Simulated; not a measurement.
# Ni2LaAg3, a composed functional: a self-consistent calculation at fixed positions

Program: an electronic-structure code (development build), plane waves with its own PAW datasets. The cell is a known structure type with other elements put in, at an estimated volume. It was generated, and needn't be a real material.

## Input

Lengths are in Å, energies in eV and positions fractional. Keys for the starting density, mixing and convergence are left out.

```yaml
crystal:
  lattice:
    - [2.749039, 4.761475, 0.0]
    - [-2.749039, 4.761475, 0.0]
    - [0.0, 0.0, 4.466633]
  atoms:
    - { symbol: Ni, position: [0.3333, 0.3334, 0.0], spin: 2.0 }
    - { symbol: Ni, position: [0.6666, 0.6667, 0.0], spin: 2.0 }
    - { symbol: La, position: [0.0, 0.0, 0.0] }
    - { symbol: Ag, position: [0.5, 0.5, 0.5] }
    - { symbol: Ag, position: [0.5, 0.0, 0.5] }
    - { symbol: Ag, position: [0.0, 0.5, 0.5] }
kpoints:
  mp_grid: { grid: [4, 4, 4], shift: [0, 0, 0] }
magnetization:
  spin_polarized: true
scf:
  occupations: { method: fermi_dirac, width: 0.0381 }
hamiltonian:
  pseudopotentials: { kind: paw }
  xc:
    exchange: pbe
    correlation: pbe
    exx: { coeff: 0.499, omega: 0.15 }
basis:
  ecutwfc: 420
```

## Result

- Free energy: -40724.8917 eV per cell, -6787.4819 eV per atom (its zero depends on the PAW datasets)
- Energy extrapolated to zero smearing: -40724.8905 eV per cell
- Valence electrons: 104
- k-points at the start of the run: 21
- Spin: collinear
- Total spin moment of the cell: about 0.7 μB

Electrons near each atom are the smooth valence density's integral over a sphere (radii in Å: Ni 1.38, La 1.40, Ag 1.40). The spheres may overlap, only waves up to 11 Å⁻¹ are summed, and the values aren't ionic charges. The spin moments are the program's own, from other spheres that don't overlap.

| Atom | Electrons | Spin moment, μB |
|---|---|---|
| Ni 1 | 17.42 | 0.98 |
| Ni 2 | 17.42 | 0.98 |
| La 3 | 8.09 | -0.28 |
| Ag 4 | 18.23 | -0.06 |
| Ag 5 | 18.23 | -0.06 |
| Ag 6 | 18.23 | -0.06 |

Long-wave Fourier components of the smooth valence density, as its integral over the cell times exp(-iG·r), in electrons:

| h k l | d, Å | Re | Im |
|---|---|---|---|
| 0 1 0 | 4.761 | -25.1 | -0.01 |
| 1 0 0 | 4.761 | -25.1 | 0.01 |
| 1 1 0 | 4.761 | -25.1 | 0.00 |
| 0 0 1 | 4.467 | -8.94 | 0.00 |
| 0 1 1 | 3.258 | 3.66 | -0.04 |
| 0 1 -1 | 3.258 | 3.69 | -0.02 |
| 1 0 1 | 3.258 | 3.69 | 0.02 |
| 1 0 -1 | 3.258 | 3.66 | 0.04 |
| 1 1 1 | 3.258 | 3.68 | 0.02 |
| 1 1 -1 | 3.258 | 3.68 | -0.02 |
| 1 -1 0 | 2.749 | 17.5 | 0.01 |
| 1 2 0 | 2.749 | 17.5 | -0.01 |
| 2 1 0 | 2.749 | 17.5 | 0.01 |
| 0 2 0 | 2.381 | 21.4 | 0.15 |

This state isn't known to be the ground state.
